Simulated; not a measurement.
# Ta12Al4C8, a composed functional: a self-consistent calculation at fixed positions

Program: an electronic-structure code (development build), plane waves with its own PAW datasets. The cell is strained, with displaced atoms. It was generated, and needn't be a real material.

## Input

Lengths are in Å, energies in eV and positions fractional. Keys for the starting density, mixing and convergence are left out.

```yaml
crystal:
  lattice:
    - [4.675549, 2.705268, -0.04338]
    - [-1.481375, 2.571655, 0.04594]
    - [1.320518, 2.807291, 19.815869]
  atoms:
    - { symbol: Ta, position: [0.085475, 0.427465, 0.134313] }
    - { symbol: Ta, position: [0.624682, 0.98311, 0.130778] }
    - { symbol: Ta, position: [0.003205, 0.69348, 0.640139] }
    - { symbol: Ta, position: [0.541102, 0.228033, 0.623293] }
    - { symbol: Ta, position: [0.477892, 0.765986, 0.375201] }
    - { symbol: Ta, position: [0.963271, 0.271671, 0.36811] }
    - { symbol: Ta, position: [0.396371, 0.065001, 0.865034] }
    - { symbol: Ta, position: [0.883769, 0.591332, 0.867604] }
    - { symbol: Ta, position: [0.248018, 0.149547, 0.506528] }
    - { symbol: Ta, position: [0.755394, 0.741408, 0.500423] }
    - { symbol: Ta, position: [0.019641, 0.993614, 0.003505] }
    - { symbol: Ta, position: [0.489438, 0.518655, 0.005815] }
    - { symbol: Al, position: [0.101267, 0.070479, 0.757994] }
    - { symbol: Al, position: [0.626582, 0.549868, 0.755699] }
    - { symbol: Al, position: [0.381312, 0.450568, 0.248652] }
    - { symbol: Al, position: [0.876192, 0.832269, 0.255204] }
    - { symbol: C, position: [0.308994, 0.974651, 0.071414] }
    - { symbol: C, position: [0.799066, 0.49194, 0.066681] }
    - { symbol: C, position: [0.363327, 0.705649, 0.570215] }
    - { symbol: C, position: [0.902034, 0.188911, 0.574046] }
    - { symbol: C, position: [0.118048, 0.794923, 0.431943] }
    - { symbol: C, position: [0.658746, 0.250769, 0.434834] }
    - { symbol: C, position: [0.196305, 0.511385, 0.9399] }
    - { symbol: C, position: [0.70192, 0.995095, 0.93753] }
kpoints:
  mp_grid: { grid: [4, 6, 1], shift: [0.5, 0.0, 0.0] }
magnetization:
  spin_polarized: false
scf:
  occupations: { method: fermi_dirac }
  lower_state_search: "off"
hamiltonian:
  pseudopotentials: { kind: paw }
  xc: { exchange: r2scan, correlation: pbe }
basis:
  ecutwfc: 500
```

## Result

- Free energy: -123493.2501 eV per cell, -5145.5521 eV per atom (its zero depends on the PAW datasets)
- Energy extrapolated to zero smearing: -123493.1524 eV per cell
- Valence electrons: 200
- k-points at the start of the run: 12
- Spin: not polarised

Electrons near each atom are the smooth valence density's integral over a sphere (radii in Å: Ta 1.40, Al 1.40, C 1.06). The spheres may overlap, only waves up to 11 Å⁻¹ are summed, and the values aren't ionic charges.

| Atom | Electrons |
|---|---|
| Ta 1 | 11.48 |
| Ta 2 | 11.61 |
| Ta 3 | 11.56 |
| Ta 4 | 11.67 |
| Ta 5 | 11.45 |
| Ta 6 | 11.68 |
| Ta 7 | 11.32 |
| Ta 8 | 11.43 |
| Ta 9 | 11.90 |
| Ta 10 | 11.78 |
| Ta 11 | 11.82 |
| Ta 12 | 11.80 |
| Al 13 | 2.20 |
| Al 14 | 2.16 |
| Al 15 | 2.03 |
| Al 16 | 2.16 |
| C 17 | 4.24 |
| C 18 | 4.32 |
| C 19 | 4.39 |
| C 20 | 4.29 |
| C 21 | 4.19 |
| C 22 | 4.36 |
| C 23 | 4.18 |
| C 24 | 4.12 |

Long-wave Fourier components of the smooth valence density, as the integral over the cell of the density times exp(-iG·r), in electrons:

| h k l | d, Å | Re | Im |
|---|---|---|---|
| 0 0 1 | 19.806 | -0.35 | 0.18 |
| 0 0 2 | 9.903 | 50.1 | -2.58 |
| 0 0 3 | 6.602 | -1.20 | -2.24 |
| 1 0 0 | 5.363 | 2.94 | 4.41 |
| 1 0 1 | 5.340 | 0.50 | -2.68 |
| 1 0 -1 | 5.027 | -0.54 | -1.69 |
| 1 0 2 | 4.971 | -1.26 | -3.43 |
| 0 0 4 | 4.952 | -34.9 | -3.51 |
| 1 0 -2 | 4.496 | -2.93 | -0.28 |
| 1 0 3 | 4.430 | 3.11 | -1.89 |
| 0 0 5 | 3.961 | 4.17 | -1.53 |
| 1 0 -3 | 3.939 | 0.08 | 0.29 |
| 1 0 4 | 3.877 | -2.01 | -2.17 |
| 1 0 -4 | 3.439 | 1.76 | -9.37 |

This state isn't known to be the ground state.
